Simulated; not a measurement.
# SiFe2V, a composed functional +U: a self-consistent calculation at fixed positions

Program: an electronic-structure code (development build), plane waves with its own PAW datasets. The cell matches entry 1539793 of the Crystallography Open Database, at 0.989 times its volume per atom.

## Input

Lengths are in Å, energies in eV and positions fractional. Keys for the starting density, mixing and convergence are left out.

```yaml
crystal:
  lattice:
    - [0.0, 2.804653, 2.804653]
    - [2.804653, 0.0, 2.804653]
    - [2.804653, 2.804653, 0.0]
  atoms:
    - { symbol: Si, position: [0.5, 0.5, 0.5] }
    - { symbol: Fe, position: [0.25, 0.25, 0.25] }
    - { symbol: Fe, position: [0.75, 0.75, 0.75] }
    - { symbol: V, position: [0.0, 0.0, 0.0] }
kpoints:
  mp_grid: { grid: [6, 6, 6], shift: [0.0, 0.0, 0.0] }
magnetization:
  spin_polarized: false
scf:
  occupations: { method: cold, width: 0.0315 }
  lower_state_search: "off"
hamiltonian:
  pseudopotentials: { kind: paw }
  xc: { exchange: r2scan, correlation: pbesol }
  hubbard:
    projectors: all-electron-ortho-atomic
    sites:
      - { species: Fe, l: d, u_eff: 2.46 }
      - { species: V, l: d, u_eff: 6.73 }
basis:
  ecutwfc: 500
```

## Result

- Free energy: -12530.9148 eV per cell, -3132.7287 eV per atom (its zero depends on the PAW datasets)
- Energy extrapolated to zero smearing: -12530.9140 eV per cell
- Valence electrons: 49
- k-points at the start of the run: 16
- Spin: not polarised

Electrons near each atom are the smooth valence density's integral over a sphere (radii in Å: Si 1.40, Fe 1.40, V 1.40). The spheres may overlap, only waves up to 11 Å⁻¹ are summed, and the values aren't ionic charges.

| Atom | Electrons |
|---|---|
| Si 1 | 4.05 |
| Fe 2 | 16.46 |
| Fe 3 | 16.46 |
| V 4 | 12.74 |

Eigenvalues of the Hubbard occupation matrices (for one spin):

- Fe 2 3d: 0.54 0.54 0.83 0.83 0.83
- Fe 3 3d: 0.54 0.54 0.83 0.83 0.83
- V 4 3d: 0.10 0.10 0.58 0.58 0.58

Long-wave Fourier components of the smooth valence density, as its integral over the cell times exp(-iG·r), in electrons:

| h k l | d, Å | Re | Im |
|---|---|---|---|
| 0 1 0 | 3.239 | 7.47 | 0.00 |
| 1 0 0 | 3.239 | 7.47 | 0.00 |
| 0 0 1 | 3.239 | 7.47 | 0.00 |
| 1 1 1 | 3.239 | 7.47 | 0.00 |
| 0 1 1 | 2.805 | -13.4 | 0.00 |
| 1 0 1 | 2.805 | -13.4 | 0.00 |
| 1 1 0 | 2.805 | -13.4 | 0.00 |
| 0 1 -1 | 1.983 | 22.2 | 0.00 |
| 1 0 -1 | 1.983 | 22.2 | 0.00 |
| 1 1 2 | 1.983 | 22.2 | 0.00 |
| 1 2 1 | 1.983 | 22.2 | 0.00 |
| 1 -1 0 | 1.983 | 22.2 | 0.00 |
| 2 1 1 | 1.983 | 22.2 | 0.00 |
| 0 2 1 | 1.691 | 4.73 | 0.00 |

A later search on this cell and these settings reached a state 89 meV per atom lower, so the state above isn't the ground state.
